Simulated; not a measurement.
# Ti3S8IrTlBi, a composed functional: a self-consistent calculation at fixed positions

Program: an electronic-structure code (development build), plane waves with its own PAW datasets. The cell is a stack of two films. It was generated, and needn't be a real material.

## Input

Lengths are in Å, energies in eV and positions fractional. Keys for the starting density, mixing and convergence are left out.

```yaml
crystal:
  lattice:
    - [5.270805, 0.04154, -0.01906]
    - [-1.477529, 8.994423, -0.049042]
    - [-0.024272, -0.036795, 6.768892]
  atoms:
    - { symbol: Ti, position: [0.701346, 0.221704, 0.472325] }
    - { symbol: Ti, position: [0.585995, 0.92203, 0.100226] }
    - { symbol: S, position: [0.844537, 0.857847, 0.324852] }
    - { symbol: S, position: [0.288572, 0.706832, 0.157313] }
    - { symbol: S, position: [0.402902, 0.969804, 0.527886] }
    - { symbol: S, position: [0.428638, 0.25241, 0.203191] }
    - { symbol: S, position: [0.98365, 0.424934, 0.42093] }
    - { symbol: S, position: [0.877611, 0.157729, 0.087914] }
    - { symbol: Ti, position: [0.192125, 0.061936, 0.271146] }
    - { symbol: Ir, position: [0.765595, 0.330219, 0.987657] }
    - { symbol: Tl, position: [0.465607, 0.188966, 0.77571] }
    - { symbol: Bi, position: [0.457395, 0.696111, 0.779881] }
    - { symbol: S, position: [0.975246, 0.95227, 0.7846] }
    - { symbol: S, position: [0.024317, 0.469906, 0.781887] }
kpoints:
  mp_grid: { grid: [4, 2, 3], shift: [0.0, 0.5, 0.0] }
magnetization:
  spin_polarized: false
scf:
  occupations: { method: gaussian, width: 0.1399 }
  lower_state_search: "off"
hamiltonian:
  pseudopotentials: { kind: paw }
  xc: { exchange: r2scan, correlation: pbe }
basis:
  ecutwfc: 500
```

## Result

- Free energy: -50570.4253 eV per cell, -3612.1732 eV per atom (its zero depends on the PAW datasets)
- Energy extrapolated to zero smearing: -50570.3801 eV per cell
- Valence electrons: 129
- k-points at the start of the run: 12
- Spin: not polarised

Electrons near each atom are the smooth valence density's integral over a sphere (radii in Å: Ti 1.40, S 1.32, Ir 1.40, Tl 1.40, Bi 1.40). The spheres may overlap, only waves up to 11 Å⁻¹ are summed, and the values aren't ionic charges.

| Atom | Electrons |
|---|---|
| Ti 1 | 11.09 |
| Ti 2 | 11.07 |
| S 3 | 5.42 |
| S 4 | 5.21 |
| S 5 | 5.43 |
| S 6 | 5.83 |
| S 7 | 5.26 |
| S 8 | 6.42 |
| Ti 9 | 11.45 |
| Ir 10 | 16.85 |
| Tl 11 | 11.64 |
| Bi 12 | 12.59 |
| S 13 | 5.07 |
| S 14 | 5.36 |

Long-wave Fourier components of the smooth valence density, as its integral over the cell times exp(-iG·r), in electrons:

| h k l | d, Å | Re | Im |
|---|---|---|---|
| 0 1 0 | 9.005 | 19.6 | -23.3 |
| 0 0 1 | 6.768 | 14.9 | -1.87 |
| 0 1 -1 | 5.441 | 0.81 | 14.7 |
| 0 1 1 | 5.381 | -7.74 | -15.8 |
| 1 0 0 | 5.208 | -17.1 | 12.3 |
| 1 -1 0 | 4.844 | -27.2 | -0.42 |
| 0 2 0 | 4.503 | -15.9 | 2.91 |
| 1 1 0 | 4.234 | 8.57 | -9.17 |
| 1 0 -1 | 4.145 | -4.24 | 18.8 |
| 1 0 1 | 4.110 | -4.98 | -2.28 |
| 1 -1 -1 | 3.943 | -2.28 | 11.1 |
| 1 -1 1 | 3.935 | -6.51 | 3.27 |
| 0 2 -1 | 3.769 | -11.9 | 17.0 |
| 0 2 1 | 3.729 | 0.89 | 0.59 |

This state isn't known to be the ground state.
